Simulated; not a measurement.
# Yb4Sb4Cu4, RPBE: a self-consistent calculation at fixed positions

Program: an electronic-structure code (development build), plane waves with its own PAW datasets. The cell is a known structure type with other elements put in, then strained and with its atoms displaced. It was generated, and needn't be a real material.

## Input

Lengths are in Å, energies in eV and positions fractional. Keys for the starting density, mixing and convergence are left out.

```yaml
crystal:
  lattice:
    - [7.326462, -0.119426, 0.099612]
    - [-0.071491, 4.392912, 0.027047]
    - [0.108784, 0.049343, 8.01559]
  atoms:
    - { symbol: Yb, position: [0.021199, 0.243724, 0.693402] }
    - { symbol: Yb, position: [0.479869, 0.758263, 0.184388] }
    - { symbol: Yb, position: [0.510511, 0.242252, 0.803261] }
    - { symbol: Yb, position: [0.981884, 0.743665, 0.305421] }
    - { symbol: Sb, position: [0.256563, 0.251102, 0.390117] }
    - { symbol: Sb, position: [0.23222, 0.738159, 0.88781] }
    - { symbol: Sb, position: [0.755365, 0.234629, 0.105157] }
    - { symbol: Sb, position: [0.738409, 0.760073, 0.606182] }
    - { symbol: Cu, position: [0.138172, 0.238055, 0.069816] }
    - { symbol: Cu, position: [0.352588, 0.781283, 0.56892] }
    - { symbol: Cu, position: [0.645233, 0.245904, 0.443903] }
    - { symbol: Cu, position: [0.847354, 0.754166, 0.940355] }
kpoints:
  mp_grid: { grid: [3, 4, 3], shift: [0.0, 0.0, 0.0] }
magnetization:
  spin_polarized: false
scf:
  occupations: { method: fermi_dirac }
  lower_state_search: "off"
hamiltonian:
  pseudopotentials: { kind: paw }
  xc: rpbe
basis:
  ecutwfc: 420
```

## Result

- Free energy: -107729.5791 eV per cell, -8977.4649 eV per atom (its zero depends on the PAW datasets)
- Energy extrapolated to zero smearing: -107729.4056 eV per cell
- Valence electrons: 232
- k-points at the start of the run: 19
- Spin: not polarised

Electrons near each atom are the smooth valence density's integral over a sphere (radii in Å: Yb 1.40, Sb 1.40, Cu 1.40). The spheres may overlap, only waves up to 11 Å⁻¹ are summed, and the values aren't ionic charges.

| Atom | Electrons |
|---|---|
| Yb 1 | 22.12 |
| Yb 2 | 22.10 |
| Yb 3 | 22.09 |
| Yb 4 | 22.11 |
| Sb 5 | 13.30 |
| Sb 6 | 13.32 |
| Sb 7 | 13.33 |
| Sb 8 | 13.32 |
| Cu 9 | 18.47 |
| Cu 10 | 18.47 |
| Cu 11 | 18.46 |
| Cu 12 | 18.49 |

Long-wave Fourier components of the smooth valence density, as its integral over the cell times exp(-iG·r), in electrons:

| h k l | d, Å | Re | Im |
|---|---|---|---|
| 0 0 1 | 8.013 | 0.62 | 1.09 |
| 1 0 0 | 7.322 | 0.45 | -0.86 |
| 1 0 1 | 5.481 | 12.8 | -1.50 |
| 1 0 -1 | 5.333 | 11.0 | 2.95 |
| 0 1 0 | 4.391 | 8.26 | -0.28 |
| 0 0 2 | 4.006 | -2.47 | -5.34 |
| 0 1 1 | 3.872 | 16.7 | 3.78 |
| 0 1 -1 | 3.830 | -19.3 | 0.78 |
| 1 -1 0 | 3.821 | -1.89 | -0.30 |
| 1 1 0 | 3.712 | -4.23 | -0.57 |
| 2 0 0 | 3.661 | 13.9 | -1.62 |
| 1 0 2 | 3.556 | -2.39 | 7.48 |
| 1 0 -2 | 3.475 | 0.02 | 3.04 |
| 1 -1 1 | 3.453 | 14.1 | 3.70 |

This state isn't known to be the ground state.
